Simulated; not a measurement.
# Zn7S8, PBE: a self-consistent calculation at fixed positions

Program: an electronic-structure code (development build), plane waves with its own PAW datasets. The cell is a crystal's, with a point defect. It was generated, and needn't be a real material.

## Input

Lengths are in Å, energies in eV and positions fractional. Keys for the starting density, mixing and convergence are left out.

```yaml
crystal:
  lattice:
    - [0.0, 5.44807949, 5.44807949]
    - [5.44807949, 0.0, 5.44807949]
    - [5.44807949, 5.44807949, 0.0]
  atoms:
    - { symbol: Zn, position: [0.0, 0.0, 0.5] }
    - { symbol: Zn, position: [0.0, 0.5, 0.0] }
    - { symbol: Zn, position: [0.0, 0.5, 0.5] }
    - { symbol: Zn, position: [0.5, 0.0, 0.0] }
    - { symbol: Zn, position: [0.5, 0.0, 0.5] }
    - { symbol: Zn, position: [0.5, 0.5, 0.0] }
    - { symbol: Zn, position: [0.5, 0.5, 0.5] }
    - { symbol: S, position: [0.125, 0.125, 0.125], spin: 0.25 }
    - { symbol: S, position: [0.125, 0.125, 0.625], spin: 0.25 }
    - { symbol: S, position: [0.125, 0.625, 0.125], spin: 0.25 }
    - { symbol: S, position: [0.125, 0.625, 0.625] }
    - { symbol: S, position: [0.625, 0.125, 0.125], spin: 0.25 }
    - { symbol: S, position: [0.625, 0.125, 0.625] }
    - { symbol: S, position: [0.625, 0.625, 0.125] }
    - { symbol: S, position: [0.625, 0.625, 0.625] }
kpoints:
  mp_grid: { grid: [3, 3, 3], shift: [0.0, 0.0, 0.0] }
magnetization:
  spin_polarized: true
scf:
  occupations: { method: fermi_dirac, width: 0.0823 }
hamiltonian:
  pseudopotentials: { kind: paw }
  xc: pbe
basis:
  ecutwfc: 420
total_charge: -1
```

## Result

- Free energy: -30454.1440 eV per cell, -2030.2763 eV per atom (its zero depends on the PAW datasets)
- Energy extrapolated to zero smearing: -30454.0732 eV per cell
- Valence electrons: 133
- k-points at the start of the run: 4
- Spin: collinear, with every site's spin moment under 0.01 μB

Electrons near each atom are the smooth valence density's integral over a sphere (radii in Å: Zn 1.40, S 1.32). The spheres may overlap, only waves up to 11 Å⁻¹ are summed, and the values aren't ionic charges.

| Atom | Electrons |
|---|---|
| Zn 1 | 11.40 |
| Zn 2 | 11.40 |
| Zn 3 | 11.40 |
| Zn 4 | 11.40 |
| Zn 5 | 11.40 |
| Zn 6 | 11.40 |
| Zn 7 | 11.38 |
| S 8 | 5.33 |
| S 9 | 5.33 |
| S 10 | 5.33 |
| S 11 | 5.46 |
| S 12 | 5.33 |
| S 13 | 5.46 |
| S 14 | 5.46 |
| S 15 | 5.46 |

Long-wave Fourier components of the smooth valence density, as its integral over the cell times exp(-iG·r), in electrons:

| h k l | d, Å | Re | Im |
|---|---|---|---|
| 0 0 1 | 6.291 | -10.7 | -0.12 |
| 0 1 0 | 6.291 | -10.7 | -0.12 |
| 1 0 0 | 6.291 | -10.7 | -0.12 |
| 1 1 1 | 6.291 | -10.7 | 0.12 |
| 0 1 1 | 5.448 | -10.5 | 0.00 |
| 1 0 1 | 5.448 | -10.5 | 0.00 |
| 1 1 0 | 5.448 | -10.5 | 0.00 |
| 0 1 -1 | 3.852 | -9.31 | 0.00 |
| 1 0 -1 | 3.852 | -9.31 | 0.00 |
| 1 1 2 | 3.852 | -9.31 | 0.00 |
| 1 2 1 | 3.852 | -9.31 | 0.00 |
| 1 -1 0 | 3.852 | -9.31 | 0.00 |
| 2 1 1 | 3.852 | -9.31 | 0.00 |
| 0 1 2 | 3.285 | -8.74 | 0.07 |

This state isn't known to be the ground state.
